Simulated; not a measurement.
# Ba2Pt2Ag2Te6, PBEsol: a self-consistent calculation at fixed positions

Program: an electronic-structure code (development build), plane waves with its own PAW datasets. The cell is a known structure type with other elements put in, then strained and with its atoms displaced. It was generated, and needn't be a real material.

## Input

Lengths are in Å, energies in eV and positions fractional. Keys for the starting density, mixing and convergence are left out.

```yaml
crystal:
  lattice:
    - [4.427185, 0.001418, -0.019347]
    - [2.21124, -7.31841, 0.019651]
    - [0.048985, 0.044752, -11.209655]
  atoms:
    - { symbol: Ba, position: [0.740625, 0.491358, 0.755432] }
    - { symbol: Ba, position: [0.233746, 0.51088, 0.243818] }
    - { symbol: Pt, position: [0.003987, 0.992118, 0.003638] }
    - { symbol: Pt, position: [0.00089, 0.003035, 0.496643] }
    - { symbol: Ag, position: [0.450122, 0.06706, 0.747066] }
    - { symbol: Ag, position: [0.529343, 0.937236, 0.244628] }
    - { symbol: Te, position: [0.369962, 0.276688, 0.949121] }
    - { symbol: Te, position: [0.647803, 0.721068, 0.449105] }
    - { symbol: Te, position: [0.621085, 0.723873, 0.049876] }
    - { symbol: Te, position: [0.364948, 0.278176, 0.546334] }
    - { symbol: Te, position: [0.086809, 0.835231, 0.747081] }
    - { symbol: Te, position: [0.921434, 0.157422, 0.256627] }
kpoints:
  mp_grid: { grid: [4, 3, 2], shift: [0.0, 0.0, 0.0] }
magnetization:
  spin_polarized: false
scf:
  occupations: { method: gaussian, width: 0.1456 }
  lower_state_search: "off"
hamiltonian:
  pseudopotentials: { kind: paw }
  xc: pbesol
basis:
  ecutwfc: 420
```

## Result

- Free energy: -92951.0906 eV per cell, -7745.9242 eV per atom (its zero depends on the PAW datasets)
- Energy extrapolated to zero smearing: -92951.0626 eV per cell
- Valence electrons: 190
- k-points at the start of the run: 14
- Spin: not polarised

Electrons near each atom are the smooth valence density's integral over a sphere (radii in Å: Ba 1.40, Pt 1.40, Ag 1.40, Te 1.40). The spheres may overlap, only waves up to 11 Å⁻¹ are summed, and the values aren't ionic charges.

| Atom | Electrons |
|---|---|
| Ba 1 | 7.36 |
| Ba 2 | 7.36 |
| Pt 3 | 16.59 |
| Pt 4 | 16.60 |
| Ag 5 | 18.09 |
| Ag 6 | 18.12 |
| Te 7 | 14.04 |
| Te 8 | 14.02 |
| Te 9 | 14.06 |
| Te 10 | 14.02 |
| Te 11 | 14.09 |
| Te 12 | 14.10 |

Long-wave Fourier components of the smooth valence density, as its integral over the cell times exp(-iG·r), in electrons:

| h k l | d, Å | Re | Im |
|---|---|---|---|
| 0 0 1 | 11.209 | -0.07 | -1.06 |
| 0 1 0 | 7.319 | 54.5 | 0.53 |
| 0 1 -1 | 6.151 | -8.03 | 3.20 |
| 0 1 1 | 6.106 | 7.26 | 0.49 |
| 0 0 2 | 5.604 | 0.49 | -0.45 |
| 0 1 -2 | 4.467 | -10.6 | 1.44 |
| 0 1 2 | 4.433 | -6.65 | -1.25 |
| 1 0 0 | 4.238 | -12.9 | -2.72 |
| 1 1 0 | 4.237 | -10.5 | -1.34 |
| 1 0 1 | 3.978 | 16.6 | -2.29 |
| 1 1 1 | 3.971 | -15.8 | -0.11 |
| 1 1 -1 | 3.955 | 17.2 | -0.46 |
| 1 0 -1 | 3.950 | -21.4 | 0.03 |
| 0 0 3 | 3.736 | -0.28 | -2.29 |

This state isn't known to be the ground state.
